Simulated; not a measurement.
# WGa2As4, a composed functional: a self-consistent calculation at fixed positions

Program: an electronic-structure code (development build), plane waves with its own PAW datasets. The cell is a known structure type with other elements put in, at an estimated volume. It was generated, and needn't be a real material.

## Input

Lengths are in Å, energies in eV and positions fractional. Keys for the starting density, mixing and convergence are left out.

```yaml
crystal:
  lattice:
    - [0.0, 5.646297, 0.0]
    - [5.646297, 0.0, 0.0]
    - [2.823148, 2.823148, -5.221156]
  atoms:
    - { symbol: W, position: [0.0, 0.0, 0.0] }
    - { symbol: Ga, position: [0.0, 0.5, 0.0] }
    - { symbol: Ga, position: [0.5, 0.0, 0.0] }
    - { symbol: As, position: [0.357, 0.357, 0.7622] }
    - { symbol: As, position: [0.643, 0.1192, 0.2378] }
    - { symbol: As, position: [0.8808, 0.8808, 0.7622] }
    - { symbol: As, position: [0.1192, 0.643, 0.2378] }
kpoints:
  mp_grid: { grid: [4, 4, 4], shift: [0.0, 0.0, 0.0] }
magnetization:
  spin_polarized: false
scf:
  occupations: { method: gaussian, width: 0.2267 }
  lower_state_search: "off"
hamiltonian:
  pseudopotentials: { kind: paw }
  xc:
    exchange: { pbe: { weight: 1.0, kappa: 1.264, mu: 0.1054 } }
    correlation: { pbe: { weight: 1.0, beta: 0.067 } }
basis:
  ecutwfc: 420
```

## Result

- Free energy: -36864.1395 eV per cell, -5266.3056 eV per atom (its zero depends on the PAW datasets)
- Energy extrapolated to zero smearing: -36864.1205 eV per cell
- Valence electrons: 100
- k-points at the start of the run: 13
- Spin: not polarised

Electrons near each atom are the smooth valence density's integral over a sphere (radii in Å: W 1.40, Ga 1.40, As 1.40). The spheres may overlap, only waves up to 11 Å⁻¹ are summed, and the values aren't ionic charges.

| Atom | Electrons |
|---|---|
| W 1 | 13.12 |
| Ga 2 | 12.49 |
| Ga 3 | 12.49 |
| As 4 | 14.40 |
| As 5 | 14.40 |
| As 6 | 14.40 |
| As 7 | 14.40 |

Long-wave Fourier components of the smooth valence density, as its integral over the cell times exp(-iG·r), in electrons:

| h k l | d, Å | Re | Im |
|---|---|---|---|
| 0 0 1 | 5.221 | 37.4 | 0.00 |
| 0 1 0 | 4.967 | 13.6 | 0.00 |
| 0 1 1 | 4.967 | 13.6 | 0.00 |
| 1 0 0 | 4.967 | 13.6 | 0.00 |
| 1 0 1 | 4.967 | 13.6 | 0.00 |
| 1 1 1 | 3.993 | -10.7 | 0.00 |
| 1 -1 0 | 3.993 | -10.7 | 0.00 |
| 1 1 0 | 3.171 | -10.9 | 41.4 |
| 1 1 2 | 3.171 | -10.9 | -41.4 |
| 1 -1 1 | 3.171 | -10.9 | 41.4 |
| 1 -1 -1 | 3.171 | -10.9 | -41.4 |
| 0 1 2 | 2.963 | 5.37 | 0.00 |
| 0 1 -1 | 2.963 | 5.37 | 0.00 |
| 1 0 2 | 2.963 | 5.37 | 0.00 |

This state isn't known to be the ground state.
